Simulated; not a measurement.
# La8, PBE: a self-consistent calculation at fixed positions

Program: an electronic-structure code (development build), plane waves with its own PAW datasets. The cell is strained, with displaced atoms. It was generated, and needn't be a real material.

## Input

Lengths are in Å, energies in eV and positions fractional. Keys for the starting density, mixing and convergence are left out.

```yaml
crystal:
  lattice:
    - [-5.301466, 2.625241, 2.749698]
    - [2.658293, -2.490763, 5.380038]
    - [5.338539, 5.217578, 0.10705]
  atoms:
    - { symbol: La, position: [0.983982, 0.011063, 0.993866] }
    - { symbol: La, position: [0.991841, 0.976564, 0.490749] }
    - { symbol: La, position: [0.955373, 0.494191, 0.752222] }
    - { symbol: La, position: [0.983221, 0.503328, 0.247301] }
    - { symbol: La, position: [0.49113, 0.755777, 0.113016] }
    - { symbol: La, position: [0.500263, 0.718798, 0.627637] }
    - { symbol: La, position: [0.516675, 0.243361, 0.396588] }
    - { symbol: La, position: [0.523796, 0.225809, 0.879546] }
kpoints:
  mp_grid: { grid: [3, 3, 3], shift: [0.0, 0.0, 0.0] }
magnetization:
  spin_polarized: false
scf:
  occupations: { method: fermi_dirac }
  lower_state_search: "off"
hamiltonian:
  pseudopotentials: { kind: paw }
  xc: pbe
basis:
  ecutwfc: 420
```

## Result

- Free energy: -50000.6644 eV per cell, -6250.0830 eV per atom (its zero depends on the PAW datasets)
- Energy extrapolated to zero smearing: -50000.4307 eV per cell
- Valence electrons: 88
- k-points at the start of the run: 14
- Spin: not polarised

Electrons near each atom are the smooth valence density's integral over a sphere (radii in Å: La 1.40). The spheres may overlap, only waves up to 11 Å⁻¹ are summed, and the values aren't ionic charges.

| Atom | Electrons |
|---|---|
| La 1 | 8.28 |
| La 2 | 8.25 |
| La 3 | 8.30 |
| La 4 | 8.26 |
| La 5 | 8.25 |
| La 6 | 8.28 |
| La 7 | 8.26 |
| La 8 | 8.30 |

Long-wave Fourier components of the smooth valence density, as its integral over the cell times exp(-iG·r), in electrons:

| h k l | d, Å | Re | Im |
|---|---|---|---|
| 0 0 1 | 7.136 | 0.24 | 1.19 |
| 0 1 0 | 6.435 | 0.18 | 0.46 |
| 1 0 0 | 6.180 | -0.28 | 6.27 |
| 1 0 -1 | 5.540 | 2.31 | 1.88 |
| 0 1 -1 | 4.789 | 0.93 | 0.29 |
| 1 -1 0 | 4.787 | -2.30 | -1.88 |
| 0 1 1 | 4.769 | 2.23 | -1.23 |
| 1 -1 -1 | 4.462 | -3.03 | 2.28 |
| 1 1 0 | 4.188 | 1.92 | -0.94 |
| 1 0 1 | 4.115 | -1.32 | -0.98 |
| 1 1 -1 | 3.977 | -2.31 | -2.52 |
| 1 -1 1 | 3.620 | -1.26 | 2.69 |
| 1 0 -2 | 3.574 | -0.45 | -2.21 |
| 0 0 2 | 3.568 | 2.22 | 0.81 |

This state isn't known to be the ground state.
